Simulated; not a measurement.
# B2H6, a composed functional: a self-consistent calculation at fixed positions

Program: an electronic-structure code (development build), plane waves with its own PAW datasets. The cell is a known structure type with other elements put in, at an estimated volume. It was generated, and needn't be a real material.

## Input

Lengths are in Å, energies in eV and positions fractional. Keys for the starting density, mixing and convergence are left out.

```yaml
crystal:
  lattice:
    - [2.279689, 0.0, 0.0]
    - [1.139844, -3.673139, 0.0]
    - [0.0, 0.0, -5.725253]
  atoms:
    - { symbol: B, position: [0.744, 0.512, 0.75] }
    - { symbol: B, position: [0.256, 0.488, 0.25] }
    - { symbol: H, position: [0.4262, 0.1476, 0.75] }
    - { symbol: H, position: [0.5738, 0.8524, 0.25] }
    - { symbol: H, position: [0.1345, 0.731, 0.938] }
    - { symbol: H, position: [0.8655, 0.269, 0.438] }
    - { symbol: H, position: [0.8655, 0.269, 0.062] }
    - { symbol: H, position: [0.1345, 0.731, 0.562] }
kpoints:
  mp_grid: { grid: [6, 4, 2], shift: [0, 0, 0] }
magnetization:
  spin_polarized: false
scf:
  occupations: { method: fermi_dirac, width: 0.0798 }
hamiltonian:
  pseudopotentials: { kind: paw }
  xc: { exchange: pbe, correlation: pbe, exx: { coeff: 0.42 } }
total_charge: -1
basis:
  ecutwfc: 420
```

## Result

The hybrid ran on the mesh above. Its free energy and density were then corrected to a 8×5×3 mesh, by adding the change that a PBE run showed between the two meshes.

- Free energy: -394.1065 eV per cell, -49.2633 eV per atom (its zero depends on the PAW datasets)
- Valence electrons: 13
- k-points at the start of the run: 28
- Spin: not polarised

Electrons near each atom are the smooth valence density's integral over a sphere (radii in Å: B 1.15, H 0.66). The spheres may overlap, only waves up to 11 Å⁻¹ are summed, and the values aren't ionic charges.

| Atom | Electrons |
|---|---|
| B 1 | 2.48 |
| B 2 | 2.48 |
| H 3 | 0.60 |
| H 4 | 0.60 |
| H 5 | 0.60 |
| H 6 | 0.60 |
| H 7 | 0.60 |
| H 8 | 0.60 |

Long-wave Fourier components of the smooth valence density, as its integral over the cell times exp(-iG·r), in electrons:

| h k l | d, Å | Re | Im |
|---|---|---|---|
| 0 1 0 | 3.673 | -2.84 | 0.00 |
| 0 1 1 | 3.092 | -0.14 | 0.00 |
| 0 1 -1 | 3.092 | 0.14 | 0.00 |
| 0 0 2 | 2.863 | -1.74 | 0.00 |
| 0 1 2 | 2.258 | 0.42 | 0.00 |
| 0 1 -2 | 2.258 | 0.42 | 0.00 |
| 1 0 0 | 2.177 | 0.32 | 0.00 |
| 1 1 0 | 2.177 | 0.30 | 0.00 |
| 1 0 1 | 2.035 | 0.10 | 0.00 |
| 1 0 -1 | 2.035 | -0.10 | 0.00 |
| 1 1 1 | 2.035 | -0.10 | 0.00 |
| 1 1 -1 | 2.035 | 0.10 | 0.00 |
| 0 2 0 | 1.837 | -1.30 | 0.00 |
| 0 2 1 | 1.749 | 0.86 | 0.00 |

This state isn't known to be the ground state.
